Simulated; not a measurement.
# GeN2La2, r2SCAN: a self-consistent calculation at fixed positions

Program: an electronic-structure code (development build), plane waves with its own PAW datasets. The cell is a known structure type with other elements put in, at an estimated volume. It was generated, and needn't be a real material.

## Input

Lengths are in Å, energies in eV and positions fractional. Keys for the starting density, mixing and convergence are left out.

```yaml
crystal:
  lattice:
    - [3.708352, 0.0, 0.0]
    - [-1.854176, 3.211528, 0.0]
    - [0.0, 0.0, 9.054677]
  atoms:
    - { symbol: Ge, position: [0.0, 0.0, 0.5] }
    - { symbol: "N", position: [0.3333, 0.6667, 0.84441] }
    - { symbol: "N", position: [0.6667, 0.3333, 0.15559] }
    - { symbol: La, position: [0.3333, 0.6667, 0.34534] }
    - { symbol: La, position: [0.6667, 0.3333, 0.65466] }
kpoints:
  mp_grid: { grid: [6, 6, 2], shift: [0.0, 0.0, 0.0] }
magnetization:
  spin_polarized: false
scf:
  occupations: { method: fermi_dirac }
  lower_state_search: "off"
hamiltonian:
  pseudopotentials: { kind: paw }
  xc: r2scan
basis:
  ecutwfc: 500
```

## Result

- Free energy: -17591.6127 eV per cell, -3518.3225 eV per atom (its zero depends on the PAW datasets)
- Energy extrapolated to zero smearing: -17591.4839 eV per cell
- Valence electrons: 46
- k-points at the start of the run: 26
- Spin: not polarised

Electrons near each atom are the smooth valence density's integral over a sphere (radii in Å: Ge 1.40, N 1.02, La 1.40). The spheres may overlap, only waves up to 11 Å⁻¹ are summed, and the values aren't ionic charges.

| Atom | Electrons |
|---|---|
| Ge 1 | 14.11 |
| N 2 | 4.27 |
| N 3 | 4.27 |
| La 4 | 8.62 |
| La 5 | 8.62 |

Long-wave Fourier components of the smooth valence density, as its integral over the cell times exp(-iG·r), in electrons:

| h k l | d, Å | Re | Im |
|---|---|---|---|
| 0 0 1 | 9.055 | -18.7 | 0.00 |
| 0 0 2 | 4.527 | 3.89 | 0.00 |
| 0 1 0 | 3.212 | 2.20 | 0.00 |
| 1 0 0 | 3.212 | 2.20 | 0.00 |
| 1 -1 0 | 3.212 | 2.19 | 0.00 |
| 0 1 1 | 3.027 | -8.30 | 0.00 |
| 0 1 -1 | 3.027 | -10.3 | 0.00 |
| 1 0 1 | 3.027 | -10.3 | 0.00 |
| 1 0 -1 | 3.027 | -8.30 | 0.00 |
| 1 -1 1 | 3.027 | -8.30 | 0.00 |
| 1 -1 -1 | 3.027 | -10.3 | 0.00 |
| 0 0 3 | 3.018 | -8.35 | 0.00 |
| 0 1 2 | 2.619 | 1.71 | 0.00 |
| 0 1 -2 | 2.619 | 20.8 | 0.00 |

This state isn't known to be the ground state.
